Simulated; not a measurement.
# Ni5Sr2B4, r2SCAN: a self-consistent calculation at fixed positions

Program: an electronic-structure code (development build), plane waves with its own PAW datasets. The cell is a known structure type with other elements put in, then strained and with its atoms displaced. It was generated, and needn't be a real material.

## Input

Lengths are in Å, energies in eV and positions fractional. Keys for the starting density, mixing and convergence are left out.

```yaml
crystal:
  lattice:
    - [-5.455434, 0.001885, 0.005203]
    - [2.722255, 0.002576, 5.736109]
    - [2.726014, 4.962366, 0.000427]
  atoms:
    - { symbol: Ni, position: [0.278327, 0.505789, 0.537004] }
    - { symbol: Ni, position: [0.758466, 0.514908, 0.487448] }
    - { symbol: Ni, position: [0.023769, 0.006935, 0.507421] }
    - { symbol: Ni, position: [0.458724, 0.963123, 0.447824] }
    - { symbol: Ni, position: [0.474235, 0.982093, 0.993549] }
    - { symbol: Sr, position: [0.131347, 0.282173, 0.988406] }
    - { symbol: Sr, position: [0.847952, 0.720887, 0.967073] }
    - { symbol: B, position: [0.45398, 0.245642, 0.661793] }
    - { symbol: B, position: [0.809714, 0.241381, 0.382191] }
    - { symbol: B, position: [0.521392, 0.771946, 0.29945] }
    - { symbol: B, position: [0.192205, 0.704832, 0.652013] }
kpoints:
  mp_grid: { grid: [4, 3, 4], shift: [0.0, 0.5, 0.5] }
magnetization:
  spin_polarized: false
scf:
  occupations: { method: fermi_dirac, width: 0.0347 }
  lower_state_search: "off"
hamiltonian:
  pseudopotentials: { kind: paw }
  xc: r2scan
basis:
  ecutwfc: 500
```

## Result

- Free energy: -36963.1044 eV per cell, -3360.2822 eV per atom (its zero depends on the PAW datasets)
- Energy extrapolated to zero smearing: -36963.0924 eV per cell
- Valence electrons: 122
- k-points at the start of the run: 24
- Spin: not polarised

Electrons near each atom are the smooth valence density's integral over a sphere (radii in Å: Ni 1.38, Sr 1.40, B 1.15). The spheres may overlap, only waves up to 11 Å⁻¹ are summed, and the values aren't ionic charges.

| Atom | Electrons |
|---|---|
| Ni 1 | 18.10 |
| Ni 2 | 17.91 |
| Ni 3 | 17.84 |
| Ni 4 | 18.09 |
| Ni 5 | 17.81 |
| Sr 6 | 8.09 |
| Sr 7 | 8.12 |
| B 8 | 2.65 |
| B 9 | 2.61 |
| B 10 | 2.95 |
| B 11 | 2.95 |

Long-wave Fourier components of the smooth valence density, as its integral over the cell times exp(-iG·r), in electrons:

| h k l | d, Å | Re | Im |
|---|---|---|---|
| 0 1 0 | 5.739 | 13.0 | 7.03 |
| 0 0 1 | 4.963 | -37.8 | 0.77 |
| 1 0 0 | 4.418 | -11.4 | -8.50 |
| 1 0 -1 | 4.414 | -12.5 | -2.41 |
| 1 -1 0 | 4.411 | -7.90 | -1.61 |
| 1 -1 -1 | 4.411 | -8.66 | -4.51 |
| 0 1 1 | 3.756 | 14.4 | -8.92 |
| 0 1 -1 | 3.752 | 12.5 | 4.54 |
| 1 1 0 | 2.991 | -17.4 | -13.1 |
| 1 1 -1 | 2.988 | -15.6 | 0.86 |
| 1 -2 -1 | 2.985 | -23.6 | -5.61 |
| 1 -2 0 | 2.984 | -22.2 | 2.73 |
| 0 2 0 | 2.869 | 51.5 | 3.92 |
| 1 0 1 | 2.749 | -2.31 | 7.19 |

This state isn't known to be the ground state.
